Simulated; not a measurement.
# FeSi15C16, r2SCAN: a self-consistent calculation at fixed positions

Program: an electronic-structure code (development build), plane waves with its own PAW datasets. The cell is a crystal's, with a point defect. It was generated, and needn't be a real material.

## Input

Lengths are in Å, energies in eV and positions fractional. Keys for the starting density, mixing and convergence are left out.

```yaml
crystal:
  lattice:
    - [6.21401976, 0.0, 0.0]
    - [-3.10700988, 5.38149897, 0.0]
    - [0.0, 0.0, 10.03564191]
  atoms:
    - { symbol: Fe, position: [0.166666667, 0.833333333, 0.0], spin: 4.0 }
    - { symbol: Si, position: [0.166666667, 0.833333333, 0.5] }
    - { symbol: Si, position: [0.166666667, 0.333333333, 0.0] }
    - { symbol: Si, position: [0.166666667, 0.333333333, 0.5] }
    - { symbol: Si, position: [0.666666667, 0.833333333, 0.0] }
    - { symbol: Si, position: [0.666666667, 0.833333333, 0.5] }
    - { symbol: Si, position: [0.666666667, 0.333333333, 0.0] }
    - { symbol: Si, position: [0.666666667, 0.333333333, 0.5] }
    - { symbol: Si, position: [0.333333333, 0.666666667, 0.25] }
    - { symbol: Si, position: [0.333333333, 0.666666667, 0.75] }
    - { symbol: Si, position: [0.333333333, 0.166666667, 0.25] }
    - { symbol: Si, position: [0.333333333, 0.166666667, 0.75] }
    - { symbol: Si, position: [0.833333333, 0.666666667, 0.25] }
    - { symbol: Si, position: [0.833333333, 0.666666667, 0.75] }
    - { symbol: Si, position: [0.833333333, 0.166666667, 0.25] }
    - { symbol: Si, position: [0.833333333, 0.166666667, 0.75] }
    - { symbol: C, position: [0.166666667, 0.833333333, 0.195541594] }
    - { symbol: C, position: [0.166666667, 0.833333333, 0.6895] }
    - { symbol: C, position: [0.166666667, 0.333333333, 0.1895] }
    - { symbol: C, position: [0.166666667, 0.333333333, 0.6895] }
    - { symbol: C, position: [0.666666667, 0.833333333, 0.1895] }
    - { symbol: C, position: [0.666666667, 0.833333333, 0.6895] }
    - { symbol: C, position: [0.666666667, 0.333333333, 0.1895] }
    - { symbol: C, position: [0.666666667, 0.333333333, 0.6895] }
    - { symbol: C, position: [0.333333333, 0.666666667, 0.4395] }
    - { symbol: C, position: [0.338669281, 0.661330719, 0.937563051] }
    - { symbol: C, position: [0.333333333, 0.166666667, 0.4395] }
    - { symbol: C, position: [0.338669281, 0.177338561, 0.937563051] }
    - { symbol: C, position: [0.833333333, 0.666666667, 0.4395] }
    - { symbol: C, position: [0.822661439, 0.661330719, 0.937563051] }
    - { symbol: C, position: [0.833333333, 0.166666667, 0.4395] }
    - { symbol: C, position: [0.833333333, 0.166666667, 0.9395] }
kpoints:
  mp_grid: { grid: [4, 4, 2], shift: [0.0, 0.0, 0.0] }
magnetization:
  spin_polarized: true
scf:
  occupations: { method: gaussian, width: 0.0142 }
hamiltonian:
  pseudopotentials: { kind: paw }
  xc: r2scan
basis:
  ecutwfc: 500
```

## Result

- Free energy: -18104.1945 eV per cell, -565.7561 eV per atom (its zero depends on the PAW datasets)
- Energy extrapolated to zero smearing: -18104.1941 eV per cell
- Valence electrons: 140
- k-points at the start of the run: 20 (the crystal's symmetry wasn't imposed)
- Spin: collinear
- Total spin moment of the cell: about 4.0 μB

Electrons near each atom are the smooth valence density's integral over a sphere (radii in Å: Fe 1.40, Si 1.40, C 1.06). The spheres may overlap, only waves up to 11 Å⁻¹ are summed, and the values aren't ionic charges. The spin moments are the program's own, from other spheres that don't overlap.

| Atom | Electrons | Spin moment, μB |
|---|---|---|
| Fe 1 | 16.19 | 3.02 |
| Si 2 | 4.46 | 0.00 |
| Si 3 | 4.51 | 0.01 |
| Si 4 | 4.46 | 0.00 |
| Si 5 | 4.51 | 0.01 |
| Si 6 | 4.46 | 0.00 |
| Si 7 | 4.51 | 0.01 |
| Si 8 | 4.46 | 0.00 |
| Si 9 | 4.48 | 0.01 |
| Si 10 | 4.48 | 0.01 |
| Si 11 | 4.48 | 0.01 |
| Si 12 | 4.48 | 0.01 |
| Si 13 | 4.48 | 0.01 |
| Si 14 | 4.48 | 0.01 |
| Si 15 | 4.46 | 0.00 |
| Si 16 | 4.46 | 0.00 |
| C 17 | 4.23 | 0.04 |
| C 18 | 4.26 | 0.00 |
| C 19 | 4.26 | 0.00 |
| C 20 | 4.26 | 0.01 |
| C 21 | 4.26 | 0.00 |
| C 22 | 4.26 | 0.01 |
| C 23 | 4.26 | 0.00 |
| C 24 | 4.26 | 0.01 |
| C 25 | 4.26 | 0.00 |
| C 26 | 4.22 | 0.01 |
| C 27 | 4.26 | 0.00 |
| C 28 | 4.22 | 0.01 |
| C 29 | 4.26 | 0.00 |
| C 30 | 4.22 | 0.01 |
| C 31 | 4.27 | 0.00 |
| C 32 | 4.26 | 0.00 |

Long-wave Fourier components of the smooth valence density, as its integral over the cell times exp(-iG·r), in electrons:

| h k l | d, Å | Re | Im |
|---|---|---|---|
| 0 0 1 | 10.036 | 11.7 | 0.07 |
| 1 0 0 | 5.381 | 5.32 | -9.70 |
| 1 -1 0 | 5.381 | -5.32 | -9.70 |
| 0 1 0 | 5.381 | 5.32 | 9.70 |
| 0 0 2 | 5.018 | 11.0 | 0.37 |
| 1 0 1 | 4.743 | 5.15 | -9.68 |
| 1 0 -1 | 4.743 | 5.34 | -9.28 |
| 1 -1 1 | 4.743 | -5.34 | -9.28 |
| 1 -1 -1 | 4.743 | -5.15 | -9.68 |
| 0 1 1 | 4.743 | 5.34 | 9.28 |
| 0 1 -1 | 4.743 | 5.15 | 9.68 |
| 1 0 2 | 3.670 | 5.19 | -9.28 |
| 1 0 -2 | 3.670 | 5.08 | -8.90 |
| 1 -1 2 | 3.670 | -5.08 | -8.90 |

This state isn't known to be the ground state.
